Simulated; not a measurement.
# WRh2Si2, r2SCAN: a self-consistent calculation at fixed positions

Program: an electronic-structure code (development build), plane waves with its own PAW datasets. The cell is a known structure type with other elements put in, at an estimated volume. It was generated, and needn't be a real material.

## Input

Lengths are in Å, energies in eV and positions fractional. Keys for the starting density, mixing and convergence are left out.

```yaml
crystal:
  lattice:
    - [0.0, 3.82974464, 0.0]
    - [3.82974464, 0.0, 0.0]
    - [1.91487232, 1.91487232, -4.69141331]
  atoms:
    - { symbol: W, position: [0.0, 0.0, 0.0] }
    - { symbol: Rh, position: [0.75, 0.25, 0.5] }
    - { symbol: Rh, position: [0.25, 0.75, 0.5] }
    - { symbol: Si, position: [0.375, 0.375, 0.25] }
    - { symbol: Si, position: [0.625, 0.625, 0.75] }
kpoints:
  mp_grid: { grid: [5, 5, 4], shift: [0.5, 0.5, 0.5] }
magnetization:
  spin_polarized: false
scf:
  occupations: { method: gaussian, width: 0.0231 }
  lower_state_search: "off"
hamiltonian:
  pseudopotentials: { kind: paw }
  xc: r2scan
basis:
  ecutwfc: 500
```

## Result

- Free energy: -24506.1350 eV per cell, -4901.2270 eV per atom (its zero depends on the PAW datasets)
- Energy extrapolated to zero smearing: -24506.1339 eV per cell
- Valence electrons: 56
- k-points at the start of the run: 30
- Spin: not polarised

Electrons near each atom are the smooth valence density's integral over a sphere (radii in Å: W 1.40, Rh 1.40, Si 1.40). The spheres may overlap, only waves up to 11 Å⁻¹ are summed, and the values aren't ionic charges.

| Atom | Electrons |
|---|---|
| W 1 | 12.07 |
| Rh 2 | 17.09 |
| Rh 3 | 17.09 |
| Si 4 | 4.53 |
| Si 5 | 4.53 |

Long-wave Fourier components of the smooth valence density, as its integral over the cell times exp(-iG·r), in electrons:

| h k l | d, Å | Re | Im |
|---|---|---|---|
| 0 0 1 | 4.691 | -17.4 | 0.00 |
| 0 1 0 | 3.546 | 6.35 | 0.00 |
| 1 0 0 | 3.546 | 6.35 | 0.00 |
| 0 1 1 | 3.546 | 6.35 | 0.00 |
| 1 0 1 | 3.546 | 6.35 | 0.00 |
| 1 1 1 | 2.708 | -11.6 | 0.00 |
| 1 -1 0 | 2.708 | -11.6 | 0.00 |
| 0 1 -1 | 2.422 | 6.12 | 0.00 |
| 1 0 -1 | 2.422 | 6.12 | 0.00 |
| 0 1 2 | 2.422 | 6.13 | 0.00 |
| 1 0 2 | 2.422 | 6.13 | 0.00 |
| 0 0 2 | 2.346 | 21.0 | 0.00 |
| 1 1 0 | 2.345 | 21.8 | 0.00 |
| 1 1 2 | 2.345 | 21.8 | 0.00 |

This state isn't known to be the ground state.
